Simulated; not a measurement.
# Sc2Co4, a composed functional: a self-consistent calculation at fixed positions

Program: an electronic-structure code (development build), plane waves with its own PAW datasets. The cell is a known structure type with other elements put in, at an estimated volume. It was generated, and needn't be a real material.

## Input

Lengths are in Å, energies in eV and positions fractional. Keys for the starting density, mixing and convergence are left out.

```yaml
crystal:
  lattice:
    - [0.0, 3.435809, 3.435809]
    - [3.435809, 0.0, 3.435809]
    - [3.435809, 3.435809, 0.0]
  atoms:
    - { symbol: Sc, position: [0.0, 0.0, 0.0], spin: 0.0 }
    - { symbol: Sc, position: [0.25, 0.25, 0.25], spin: 0.0 }
    - { symbol: Co, position: [0.625, 0.625, 0.625], spin: 3.0 }
    - { symbol: Co, position: [0.125, 0.625, 0.625], spin: -3.0 }
    - { symbol: Co, position: [0.625, 0.625, 0.125], spin: 3.0 }
    - { symbol: Co, position: [0.625, 0.125, 0.625], spin: -3.0 }
kpoints:
  mp_grid: { grid: [3, 3, 3], shift: [0, 0, 0] }
magnetization:
  spin_polarized: true
scf:
  occupations: { method: fermi_dirac }
hamiltonian:
  pseudopotentials: { kind: paw }
  xc: { preset: r2scan0, exx: 0.144 }
basis:
  ecutwfc: 500
```

## Result

The hybrid ran on the mesh above. Its free energy and density were then corrected to a 5×5×5 mesh, by adding the change that an r2SCAN run showed between the two meshes.

- Free energy: -24801.0689 eV per cell, -4133.5115 eV per atom (its zero depends on the PAW datasets)
- Valence electrons: 90
- Spin: collinear
- Total spin moment of the cell: about -4.0 μB

Electrons near each atom are the smooth valence density's integral over a sphere (radii in Å: Sc 1.40, Co 1.39). The spheres may overlap, only waves up to 11 Å⁻¹ are summed, and the values aren't ionic charges. The spin moments are the program's own, from other spheres that don't overlap.

| Atom | Electrons | Spin moment, μB |
|---|---|---|
| Sc 1 | 9.62 | 0.62 |
| Sc 2 | 9.62 | 0.62 |
| Co 3 | 17.07 | -1.58 |
| Co 4 | 17.07 | -1.58 |
| Co 5 | 17.07 | -1.58 |
| Co 6 | 17.07 | -1.58 |

Long-wave Fourier components of the smooth valence density, as its integral over the cell times exp(-iG·r), in electrons:

| h k l | d, Å | Re | Im |
|---|---|---|---|
| 0 0 1 | 3.967 | -12.4 | 12.4 |
| 0 1 0 | 3.967 | -12.4 | 12.4 |
| 1 0 0 | 3.967 | -12.4 | 12.4 |
| 1 1 1 | 3.967 | -12.4 | -12.4 |
| 0 1 -1 | 2.429 | 10.2 | 0.00 |
| 1 0 -1 | 2.429 | 10.2 | 0.00 |
| 1 1 2 | 2.429 | 10.2 | 0.00 |
| 1 2 1 | 2.429 | 10.2 | 0.00 |
| 1 -1 0 | 2.429 | 10.2 | 0.00 |
| 2 1 1 | 2.429 | 10.2 | 0.00 |
| 0 1 2 | 2.072 | 18.2 | 18.2 |
| 0 2 1 | 2.072 | 18.2 | 18.2 |
| 1 0 2 | 2.072 | 18.2 | 18.2 |
| 1 1 -1 | 2.072 | 18.2 | -18.2 |

This state isn't known to be the ground state.
